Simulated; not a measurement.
# SbNaF5, r2SCAN: a self-consistent calculation at fixed positions

Program: an electronic-structure code (development build), plane waves with its own PAW datasets. The cell is a crystal's, with a point defect. It was generated, and needn't be a real material.

## Input

Lengths are in Å, energies in eV and positions fractional. Keys for the starting density, mixing and convergence are left out.

```yaml
crystal:
  lattice:
    - [0.166157, 4.040557, 4.148413]
    - [4.211503, 0.050359, 4.264211]
    - [4.201409, 4.146262, 0.060452]
  atoms:
    - { symbol: Sb, position: [0.976689, 0.00262, 0.049217] }
    - { symbol: Na, position: [0.477554, 0.493855, 0.477565] }
    - { symbol: F, position: [0.735673, 0.222405, 0.243051] }
    - { symbol: F, position: [0.181662, 0.810078, 0.792192] }
    - { symbol: F, position: [0.824955, 0.26391, 0.71586] }
    - { symbol: F, position: [0.234939, 0.210438, 0.79944] }
    - { symbol: F, position: [0.766987, 0.790623, 0.222272] }
kpoints:
  mp_grid: { grid: [4, 4, 4], shift: [0.5, 0.5, 0.5] }
magnetization:
  spin_polarized: false
scf:
  occupations: { method: fermi_dirac }
  lower_state_search: "off"
hamiltonian:
  pseudopotentials: { kind: paw }
  xc: r2scan
basis:
  ecutwfc: 500
```

## Result

- Free energy: -12037.0278 eV per cell, -1719.5754 eV per atom (its zero depends on the PAW datasets)
- Energy extrapolated to zero smearing: -12036.9733 eV per cell
- Valence electrons: 59
- k-points at the start of the run: 32
- Spin: not polarised

Electrons near each atom are the smooth valence density's integral over a sphere (radii in Å: Sb 1.40, Na 1.40, F 0.96). The spheres may overlap, only waves up to 11 Å⁻¹ are summed, and the values aren't ionic charges.

| Atom | Electrons |
|---|---|
| Sb 1 | 14.62 |
| Na 2 | 8.31 |
| F 3 | 6.91 |
| F 4 | 6.78 |
| F 5 | 6.73 |
| F 6 | 6.76 |
| F 7 | 6.84 |

Long-wave Fourier components of the smooth valence density, as its integral over the cell times exp(-iG·r), in electrons:

| h k l | d, Å | Re | Im |
|---|---|---|---|
| 1 1 1 | 4.865 | 10.9 | 1.78 |
| 0 1 0 | 4.784 | 9.87 | -7.28 |
| 0 0 1 | 4.774 | 6.92 | 1.55 |
| 1 0 0 | 4.610 | 9.89 | 6.71 |
| 1 1 0 | 4.173 | 23.6 | 1.39 |
| 0 1 1 | 4.118 | 24.8 | 0.27 |
| 1 0 1 | 4.066 | 35.8 | 2.66 |
| 1 2 1 | 2.996 | 0.06 | -0.28 |
| 1 1 2 | 2.951 | 8.69 | -1.40 |
| 0 1 -1 | 2.934 | 10.7 | 3.04 |
| 2 1 1 | 2.891 | 10.3 | 10.6 |
| 1 0 -1 | 2.870 | -1.27 | -4.02 |
| 1 -1 0 | 2.839 | 11.3 | 0.45 |
| 1 2 0 | 2.538 | -3.43 | -4.13 |

This state isn't known to be the ground state.
